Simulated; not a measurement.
# PbB2Sc6Sn, a composed functional: a self-consistent calculation at fixed positions

Program: an electronic-structure code (development build), plane waves with its own PAW datasets. The cell is a stack of two films. It was generated, and needn't be a real material.

## Input

Lengths are in Å, energies in eV and positions fractional. Keys for the starting density, mixing and convergence are left out.

```yaml
crystal:
  lattice:
    - [4.673273, -0.080289, 0.049463]
    - [0.080289, -4.465374, 0.018208]
    - [0.101441, -0.037341, 9.444402]
  atoms:
    - { symbol: Pb, position: [0.235277, 0.111232, 0.135283] }
    - { symbol: B, position: [0.71985, 0.621088, 0.342369] }
    - { symbol: Sc, position: [0.185093, 0.567672, 0.351423] }
    - { symbol: Sc, position: [0.738452, 0.636955, 0.121506] }
    - { symbol: Sc, position: [0.697836, 0.120627, 0.37245] }
    - { symbol: Sc, position: [0.804215, 0.856224, 0.86387] }
    - { symbol: Sc, position: [0.279526, 0.37764, 0.869665] }
    - { symbol: Sc, position: [0.778389, 0.388544, 0.627455] }
    - { symbol: Sn, position: [0.296887, 0.862617, 0.606164] }
    - { symbol: B, position: [0.804419, 0.357506, 0.885327] }
kpoints:
  mp_grid: { grid: [4, 4, 2], shift: [0.5, 0.0, 0.5] }
magnetization:
  spin_polarized: false
scf:
  occupations: { method: fermi_dirac }
  lower_state_search: "off"
hamiltonian:
  pseudopotentials: { kind: paw }
  xc: { exchange: { b88: 0.36, rpbe: 0.64 }, correlation: pbesol }
basis:
  ecutwfc: 420
```

## Result

- Free energy: -31174.3450 eV per cell, -3117.4345 eV per atom (its zero depends on the PAW datasets)
- Energy extrapolated to zero smearing: -31174.2718 eV per cell
- Valence electrons: 100
- k-points at the start of the run: 16
- Spin: not polarised

Electrons near each atom are the smooth valence density's integral over a sphere (radii in Å: Pb 1.40, B 1.15, Sc 1.40, Sn 1.40). The spheres may overlap, only waves up to 11 Å⁻¹ are summed, and the values aren't ionic charges.

| Atom | Electrons |
|---|---|
| Pb 1 | 12.26 |
| B 2 | 3.00 |
| Sc 3 | 9.77 |
| Sc 4 | 9.79 |
| Sc 5 | 9.79 |
| Sc 6 | 9.80 |
| Sc 7 | 9.69 |
| Sc 8 | 9.56 |
| Sn 9 | 12.35 |
| B 10 | 2.90 |

Long-wave Fourier components of the smooth valence density, as its integral over the cell times exp(-iG·r), in electrons:

| h k l | d, Å | Re | Im |
|---|---|---|---|
| 0 0 1 | 9.443 | -0.38 | -2.28 |
| 0 0 2 | 4.721 | -3.96 | -0.14 |
| 1 0 0 | 4.670 | 0.99 | 0.24 |
| 0 1 0 | 4.463 | -2.40 | 0.74 |
| 1 0 1 | 4.222 | 1.62 | 0.56 |
| 1 0 -1 | 4.152 | 4.37 | 0.65 |
| 0 1 1 | 4.047 | -1.66 | -3.06 |
| 0 1 -1 | 4.024 | 0.92 | -1.78 |
| 1 0 2 | 3.356 | -8.10 | 2.54 |
| 1 0 -2 | 3.286 | 4.86 | -3.04 |
| 1 1 0 | 3.285 | -5.94 | -3.55 |
| 0 1 2 | 3.256 | 5.96 | -5.31 |
| 0 1 -2 | 3.231 | -1.45 | 6.98 |
| 1 -1 0 | 3.172 | -1.30 | -5.38 |

This state isn't known to be the ground state.
